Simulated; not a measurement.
# B2H4, Hartree-Fock: a self-consistent calculation at fixed positions

Program: an electronic-structure code (development build), plane waves with its own PAW datasets. The cell is a known structure type with other elements put in, at an estimated volume. It was generated, and needn't be a real material.

## Input

Lengths are in Å, energies in eV and positions fractional. Keys for the starting density, mixing and convergence are left out.

```yaml
crystal:
  lattice:
    - [-2.158581, 2.158581, 1.839136]
    - [2.158581, -2.158581, 1.839136]
    - [2.158581, 2.158581, -1.839136]
  atoms:
    - { symbol: B, position: [0.25, 0.25, 0.0] }
    - { symbol: B, position: [0.75, 0.75, 0.0] }
    - { symbol: H, position: [0.6692, 0.1692, 0.8384] }
    - { symbol: H, position: [0.1692, 0.3308, 0.5] }
    - { symbol: H, position: [0.3308, 0.8308, 0.1616] }
    - { symbol: H, position: [0.8308, 0.6692, 0.5] }
kpoints:
  mp_grid: { grid: [4, 4, 4], shift: [0, 0, 0] }
magnetization:
  spin_polarized: false
scf:
  occupations: { method: gaussian, width: 0.2674 }
hamiltonian:
  pseudopotentials: { kind: paw }
  xc: hf
basis:
  ecutwfc: 420
```

## Result

The hybrid ran on the mesh above. Its free energy and density were then corrected to a 6×6×6 mesh, by adding the change that a PBE run showed between the two meshes.

- Free energy: -354.7627 eV per cell, -59.1271 eV per atom (its zero depends on the PAW datasets)
- Valence electrons: 10
- k-points at the start of the run: 13
- Spin: not polarised

Electrons near each atom are the smooth valence density's integral over a sphere (radii in Å: B 1.15, H 0.66). The spheres may overlap, only waves up to 11 Å⁻¹ are summed, and the values aren't ionic charges.

| Atom | Electrons |
|---|---|
| B 1 | 2.59 |
| B 2 | 2.59 |
| H 3 | 0.59 |
| H 4 | 0.59 |
| H 5 | 0.59 |
| H 6 | 0.59 |

Long-wave Fourier components of the smooth valence density, as its integral over the cell times exp(-iG·r), in electrons:

| h k l | d, Å | Re | Im |
|---|---|---|---|
| 1 -1 0 | 3.053 | 1.89 | 0.00 |
| 0 0 1 | 3.053 | 1.89 | 0.00 |
| 1 -1 1 | 2.159 | 0.17 | 0.00 |
| 1 -1 -1 | 2.159 | 0.17 | 0.00 |
| 1 1 -1 | 1.839 | 1.37 | 0.00 |
| 1 -2 0 | 1.710 | -0.87 | 0.00 |
| 1 -2 1 | 1.710 | 0.87 | 0.00 |
| 2 -1 0 | 1.710 | 0.87 | 0.00 |
| 0 1 1 | 1.710 | 0.87 | 0.00 |
| 0 1 -2 | 1.710 | -0.87 | 0.00 |
| 1 0 1 | 1.710 | -0.87 | 0.00 |
| 1 0 -2 | 1.710 | 0.87 | 0.00 |
| 2 -1 -1 | 1.710 | -0.87 | 0.00 |
| 0 2 -1 | 1.575 | -0.08 | 0.00 |

This state isn't known to be the ground state.
